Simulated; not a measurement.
# Fe4Sb4S4Co, BLYP: a self-consistent calculation at fixed positions

Program: an electronic-structure code (development build), plane waves with its own PAW datasets. The cell is a crystal's, with a point defect. It was generated, and needn't be a real material.

## Input

Lengths are in Å, energies in eV and positions fractional. Keys for the starting density, mixing and convergence are left out.

```yaml
crystal:
  lattice:
    - [6.06858, -0.077671, 0.084459]
    - [-0.07651, 6.061794, -0.190407]
    - [2.364328, -0.208317, 5.71471]
  atoms:
    - { symbol: Fe, position: [0.704185, 0.015428, 0.300796] }
    - { symbol: Fe, position: [0.320095, 0.516386, 0.164642] }
    - { symbol: Fe, position: [0.314259, 0.98087, 0.695618] }
    - { symbol: Fe, position: [0.69569, 0.478842, 0.814291] }
    - { symbol: Sb, position: [0.133404, 0.132913, 0.134304] }
    - { symbol: Sb, position: [0.858378, 0.646854, 0.34612] }
    - { symbol: Sb, position: [0.839825, 0.884078, 0.872806] }
    - { symbol: Sb, position: [0.119174, 0.385228, 0.630007] }
    - { symbol: S, position: [0.640044, 0.141984, 0.680404] }
    - { symbol: S, position: [0.355321, 0.651879, 0.829929] }
    - { symbol: S, position: [0.348329, 0.859115, 0.334915] }
    - { symbol: S, position: [0.623568, 0.352044, 0.188507] }
    - { symbol: Co, position: [0.443905, 0.877333, 0.990493] }
kpoints:
  mp_grid: { grid: [3, 3, 3], shift: [0.5, 0.0, 0.0] }
magnetization:
  spin_polarized: false
scf:
  occupations: { method: methfessel_paxton, width: 0.0255 }
  lower_state_search: "off"
hamiltonian:
  pseudopotentials: { kind: paw }
  xc: blyp
basis:
  ecutwfc: 420
```

## Result

- Free energy: -52715.9888 eV per cell, -4055.0761 eV per atom (its zero depends on the PAW datasets)
- Energy extrapolated to zero smearing: -52715.9885 eV per cell
- Valence electrons: 165
- k-points at the start of the run: 14
- Spin: not polarised

Electrons near each atom are the smooth valence density's integral over a sphere (radii in Å: Fe 1.40, Sb 1.40, S 1.32, Co 1.39). The spheres may overlap, only waves up to 11 Å⁻¹ are summed, and the values aren't ionic charges.

| Atom | Electrons |
|---|---|
| Fe 1 | 16.28 |
| Fe 2 | 16.35 |
| Fe 3 | 16.31 |
| Fe 4 | 16.22 |
| Sb 5 | 13.40 |
| Sb 6 | 13.15 |
| Sb 7 | 13.44 |
| Sb 8 | 13.16 |
| S 9 | 5.67 |
| S 10 | 6.23 |
| S 11 | 5.88 |
| S 12 | 5.52 |
| Co 13 | 18.54 |

Long-wave Fourier components of the smooth valence density, as its integral over the cell times exp(-iG·r), in electrons:

| h k l | d, Å | Re | Im |
|---|---|---|---|
| 0 1 0 | 6.051 | 12.5 | 11.6 |
| 0 0 1 | 5.673 | 20.2 | 0.09 |
| 1 0 0 | 5.575 | -15.0 | -2.36 |
| 1 0 1 | 5.110 | -14.9 | -7.58 |
| 0 1 -1 | 4.274 | 5.50 | 9.97 |
| 1 1 0 | 4.102 | -15.0 | -12.1 |
| 1 -1 0 | 4.098 | -3.76 | 8.97 |
| 0 1 1 | 4.016 | 5.95 | 9.38 |
| 1 -1 1 | 4.015 | 29.7 | 0.43 |
| 1 1 1 | 3.802 | 39.0 | -12.6 |
| 1 0 -1 | 3.367 | -16.0 | -2.50 |
| 1 0 2 | 3.063 | -50.3 | -11.2 |
| 0 2 0 | 3.026 | 41.7 | 14.3 |
| 2 0 1 | 3.017 | 6.82 | 10.0 |

This state isn't known to be the ground state.
